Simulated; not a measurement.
# SiCs2F6, r2SCAN with spin-orbit coupling: a self-consistent calculation at fixed positions

Program: an electronic-structure code (development build), plane waves with its own PAW datasets. The cell is a known structure type with other elements put in, at an estimated volume. It was generated, and needn't be a real material.

## Input

Lengths are in Å, energies in eV and positions fractional. Keys for the starting density, mixing and convergence are left out.

```yaml
crystal:
  lattice:
    - [0.0, 4.12452, 4.12452]
    - [4.12452, 0.0, 4.12452]
    - [4.12452, 4.12452, 0.0]
  atoms:
    - { symbol: Si, position: [0.0, 0.0, 0.0] }
    - { symbol: Cs, position: [0.25, 0.25, 0.25] }
    - { symbol: Cs, position: [0.75, 0.75, 0.75] }
    - { symbol: F, position: [0.7905, 0.2095, 0.2095] }
    - { symbol: F, position: [0.2095, 0.7905, 0.2095] }
    - { symbol: F, position: [0.2095, 0.7905, 0.7905] }
    - { symbol: F, position: [0.7905, 0.2095, 0.7905] }
    - { symbol: F, position: [0.2095, 0.2095, 0.7905] }
    - { symbol: F, position: [0.7905, 0.7905, 0.2095] }
kpoints:
  mp_grid: { grid: [4, 4, 4], shift: [0.0, 0.0, 0.0] }
magnetization:
  noncollinear: true
  spin_orbit: true
scf:
  occupations: { method: fermi_dirac }
hamiltonian:
  pseudopotentials: { kind: paw_fr }
  xc: r2scan
basis:
  ecutwfc: 500
```

## Result

- Free energy: -16855.9512 eV per cell, -1872.8835 eV per atom (its zero depends on the PAW datasets)
- Energy extrapolated to zero smearing: -16855.9512 eV per cell
- Valence electrons: 64
- k-points at the start of the run: 8
- Spin: spinor wavefunctions, with every site's spin moment under 0.01 μB

Electrons near each atom are the smooth valence density's integral over a sphere (radii in Å: Si 1.40, Cs 1.40, F 0.96). The spheres may overlap, only waves up to 11 Å⁻¹ are summed, and the values aren't ionic charges.

| Atom | Electrons |
|---|---|
| Si 1 | 7.15 |
| Cs 2 | 6.75 |
| Cs 3 | 6.75 |
| F 4 | 6.82 |
| F 5 | 6.82 |
| F 6 | 6.82 |
| F 7 | 6.82 |
| F 8 | 6.82 |
| F 9 | 6.82 |

Long-wave Fourier components of the smooth valence density, as its integral over the cell times exp(-iG·r), in electrons:

| h k l | d, Å | Re | Im |
|---|---|---|---|
| 0 0 1 | 4.763 | 11.7 | 0.00 |
| 0 1 0 | 4.763 | 11.7 | 0.00 |
| 1 0 0 | 4.763 | 11.7 | 0.00 |
| 1 1 1 | 4.763 | 11.7 | 0.00 |
| 0 1 1 | 4.125 | 5.91 | 0.00 |
| 1 0 1 | 4.125 | 5.91 | 0.00 |
| 1 1 0 | 4.125 | 5.91 | 0.00 |
| 0 1 -1 | 2.917 | -1.69 | 0.00 |
| 1 0 -1 | 2.917 | -1.69 | 0.00 |
| 1 1 2 | 2.917 | -1.69 | 0.00 |
| 1 2 1 | 2.917 | -1.69 | 0.00 |
| 1 -1 0 | 2.917 | -1.69 | 0.00 |
| 2 1 1 | 2.917 | -1.69 | 0.00 |
| 0 1 2 | 2.487 | -1.45 | 0.00 |

This state isn't known to be the ground state.
